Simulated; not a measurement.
# NaScS2La3N3, a composed functional: a self-consistent calculation at fixed positions

Program: an electronic-structure code (development build), plane waves with its own PAW datasets. The cell is a stack of two films. It was generated, and needn't be a real material.

## Input

Lengths are in Å, energies in eV and positions fractional. Keys for the starting density, mixing and convergence are left out.

```yaml
crystal:
  lattice:
    - [3.636966, 0.007292, 0.01476]
    - [1.812168, -3.180531, -0.028781]
    - [0.06622, 0.187329, 16.291997]
  atoms:
    - { symbol: Na, position: [0.95196, 0.818428, 0.061227] }
    - { symbol: Sc, position: [0.332113, 0.143016, 0.259452] }
    - { symbol: S, position: [0.616423, 0.467034, 0.174931] }
    - { symbol: S, position: [0.994129, 0.808353, 0.339835] }
    - { symbol: La, position: [0.886038, 0.89429, 0.553152] }
    - { symbol: La, position: [0.590621, 0.540697, 0.742363] }
    - { symbol: La, position: [0.25867, 0.232668, 0.928885] }
    - { symbol: "N", position: [0.577094, 0.559001, 0.464907] }
    - { symbol: "N", position: [0.26707, 0.202474, 0.652647] }
    - { symbol: "N", position: [0.931831, 0.881123, 0.831165] }
kpoints:
  mp_grid: { grid: [6, 6, 2], shift: [0.5, 0.5, 0.0] }
magnetization:
  spin_polarized: false
scf:
  occupations: { method: fermi_dirac, width: 0.0202 }
  lower_state_search: "off"
hamiltonian:
  pseudopotentials: { kind: paw }
  xc: { exchange: pbe, correlation: lda }
basis:
  ecutwfc: 420
```

## Result

- Free energy: -25617.0662 eV per cell, -2561.7066 eV per atom (its zero depends on the PAW datasets)
- Energy extrapolated to zero smearing: -25617.0600 eV per cell
- Valence electrons: 80
- k-points at the start of the run: 36
- Spin: not polarised

Electrons near each atom are the smooth valence density's integral over a sphere (radii in Å: Na 1.40, Sc 1.40, S 1.32, La 1.40, N 1.02). The spheres may overlap, only waves up to 11 Å⁻¹ are summed, and the values aren't ionic charges.

| Atom | Electrons |
|---|---|
| Na 1 | 8.48 |
| Sc 2 | 9.83 |
| S 3 | 5.54 |
| S 4 | 5.40 |
| La 5 | 8.32 |
| La 6 | 8.37 |
| La 7 | 8.41 |
| N 8 | 4.52 |
| N 9 | 4.82 |
| N 10 | 4.79 |

Long-wave Fourier components of the smooth valence density, as its integral over the cell times exp(-iG·r), in electrons:

| h k l | d, Å | Re | Im |
|---|---|---|---|
| 0 0 1 | 16.288 | 0.82 | 1.68 |
| 0 0 2 | 8.144 | -5.32 | -1.91 |
| 0 0 3 | 5.429 | -0.27 | 6.33 |
| 0 0 4 | 4.072 | 7.63 | -5.05 |
| 0 0 5 | 3.258 | -6.64 | -5.03 |
| 0 1 0 | 3.183 | 5.27 | 2.89 |
| 1 0 0 | 3.163 | 3.09 | -1.14 |
| 1 1 0 | 3.153 | -2.50 | 7.87 |
| 0 1 -1 | 3.138 | 2.06 | 2.25 |
| 1 0 1 | 3.116 | 3.07 | -1.47 |
| 0 1 1 | 3.111 | 1.63 | -2.43 |
| 1 1 -1 | 3.098 | -3.78 | 2.65 |
| 1 0 -1 | 3.095 | 8.02 | -3.19 |
| 1 1 1 | 3.093 | -0.92 | 7.07 |

This state isn't known to be the ground state.
